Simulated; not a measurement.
# BaAs2Cu4, r2SCAN: a self-consistent calculation at fixed positions

Program: an electronic-structure code (development build), plane waves with its own PAW datasets. The cell is a known structure type with other elements put in, then strained and with its atoms displaced. It was generated, and needn't be a real material.

## Input

Lengths are in Å, energies in eV and positions fractional. Keys for the starting density, mixing and convergence are left out.

```yaml
crystal:
  lattice:
    - [2.189582, 3.800884, -0.006109]
    - [-2.181922, 3.796462, 0.004626]
    - [-0.02252, -2.534042, 8.123086]
  atoms:
    - { symbol: Ba, position: [0.956745, 0.056329, 0.992051] }
    - { symbol: As, position: [0.217566, 0.286458, 0.751014] }
    - { symbol: As, position: [0.746116, 0.753712, 0.252468] }
    - { symbol: Cu, position: [0.110045, 0.126089, 0.422357] }
    - { symbol: Cu, position: [0.859255, 0.835761, 0.578679] }
    - { symbol: Cu, position: [0.460301, 0.467084, 0.311202] }
    - { symbol: Cu, position: [0.584203, 0.535165, 0.683763] }
kpoints:
  mp_grid: { grid: [5, 5, 3], shift: [0.5, 0.0, 0.5] }
magnetization:
  spin_polarized: false
scf:
  occupations: { method: cold, width: 0.0406 }
  lower_state_search: "off"
hamiltonian:
  pseudopotentials: { kind: paw }
  xc: r2scan
basis:
  ecutwfc: 500
```

## Result

- Free energy: -42220.5431 eV per cell, -6031.5062 eV per atom (its zero depends on the PAW datasets)
- Energy extrapolated to zero smearing: -42220.5430 eV per cell
- Valence electrons: 116
- k-points at the start of the run: 38
- Spin: not polarised

Electrons near each atom are the smooth valence density's integral over a sphere (radii in Å: Ba 1.40, As 1.40, Cu 1.40). The spheres may overlap, only waves up to 11 Å⁻¹ are summed, and the values aren't ionic charges.

| Atom | Electrons |
|---|---|
| Ba 1 | 7.43 |
| As 2 | 14.19 |
| As 3 | 14.12 |
| Cu 4 | 18.37 |
| Cu 5 | 18.35 |
| Cu 6 | 18.54 |
| Cu 7 | 18.51 |

Long-wave Fourier components of the smooth valence density, as its integral over the cell times exp(-iG·r), in electrons:

| h k l | d, Å | Re | Im |
|---|---|---|---|
| 0 0 1 | 8.123 | -38.1 | 0.30 |
| 0 0 2 | 4.061 | -23.2 | 0.22 |
| 1 1 -1 | 3.754 | -3.23 | 7.75 |
| 1 0 0 | 3.745 | -0.10 | 7.80 |
| 0 1 0 | 3.743 | -9.56 | 1.17 |
| 1 1 0 | 3.626 | 3.70 | -4.78 |
| 1 0 -1 | 3.626 | -4.75 | -6.16 |
| 0 1 -1 | 3.611 | -5.16 | -0.30 |
| 1 1 -2 | 3.224 | -6.32 | -5.58 |
| 0 1 1 | 3.221 | 2.80 | -7.19 |
| 1 0 1 | 3.213 | -3.77 | 0.64 |
| 1 0 -2 | 2.999 | 6.64 | -2.09 |
| 1 1 1 | 2.995 | -1.15 | -3.07 |
| 0 1 -2 | 2.984 | 11.4 | -3.46 |

This state isn't known to be the ground state.
